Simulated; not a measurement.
# Ca4OSb2, r2SCAN: a self-consistent calculation at fixed positions

Program: an electronic-structure code (development build), plane waves with its own PAW datasets. The cell is strained, with displaced atoms. It was generated, and needn't be a real material.

## Input

Lengths are in Å, energies in eV and positions fractional. Keys for the starting density, mixing and convergence are left out.

```yaml
crystal:
  lattice:
    - [-0.001901, 4.848295, -0.055111]
    - [4.575609, -0.001901, 0.023625]
    - [2.24558, 2.51948, -8.434824]
  atoms:
    - { symbol: Ca, position: [0.490065, 0.964278, 0.006156] }
    - { symbol: Ca, position: [0.003355, 0.51743, 0.995711] }
    - { symbol: Ca, position: [0.360763, 0.340667, 0.329354] }
    - { symbol: Ca, position: [0.682581, 0.67566, 0.661882] }
    - { symbol: O, position: [0.487763, 0.505692, 0.004546] }
    - { symbol: Sb, position: [0.121287, 0.110454, 0.73213] }
    - { symbol: Sb, position: [0.87926, 0.842812, 0.275825] }
kpoints:
  mp_grid: { grid: [4, 4, 2], shift: [0.0, 0.0, 0.0] }
magnetization:
  spin_polarized: false
scf:
  occupations: { method: fermi_dirac }
  lower_state_search: "off"
hamiltonian:
  pseudopotentials: { kind: paw }
  xc: r2scan
basis:
  ecutwfc: 500
```

## Result

- Free energy: -20863.4537 eV per cell, -2980.4934 eV per atom (its zero depends on the PAW datasets)
- Energy extrapolated to zero smearing: -20863.4536 eV per cell
- Valence electrons: 76
- k-points at the start of the run: 20
- Spin: not polarised

Electrons near each atom are the smooth valence density's integral over a sphere (radii in Å: Ca 1.40, O 0.95, Sb 1.40). The spheres may overlap, only waves up to 11 Å⁻¹ are summed, and the values aren't ionic charges.

| Atom | Electrons |
|---|---|
| Ca 1 | 8.64 |
| Ca 2 | 8.52 |
| Ca 3 | 8.32 |
| Ca 4 | 8.31 |
| O 5 | 5.67 |
| Sb 6 | 13.26 |
| Sb 7 | 13.26 |

Long-wave Fourier components of the smooth valence density, as the integral over the cell of the density times exp(-iG·r), in electrons:

| h k l | d, Å | Re | Im |
|---|---|---|---|
| 0 0 1 | 8.417 | 11.1 | -0.43 |
| 1 0 1 | 4.687 | 1.61 | -0.03 |
| 1 0 0 | 4.630 | 4.07 | -0.01 |
| 0 1 0 | 4.426 | 2.69 | 5.28 |
| 0 1 1 | 4.404 | 2.20 | 4.32 |
| 0 0 2 | 4.209 | -9.32 | 0.24 |
| 1 0 2 | 3.710 | -10.9 | 0.11 |
| 1 0 -1 | 3.627 | -8.64 | -3.99 |
| 0 1 -1 | 3.564 | -9.31 | -1.35 |
| 0 1 2 | 3.529 | -9.54 | 0.15 |
| 1 -1 0 | 3.328 | 23.9 | -2.89 |
| 1 1 1 | 3.326 | 24.0 | -0.40 |
| 1 -1 1 | 3.120 | -16.8 | 1.92 |
| 1 1 2 | 3.102 | -17.1 | -0.47 |

This state isn't known to be the ground state.
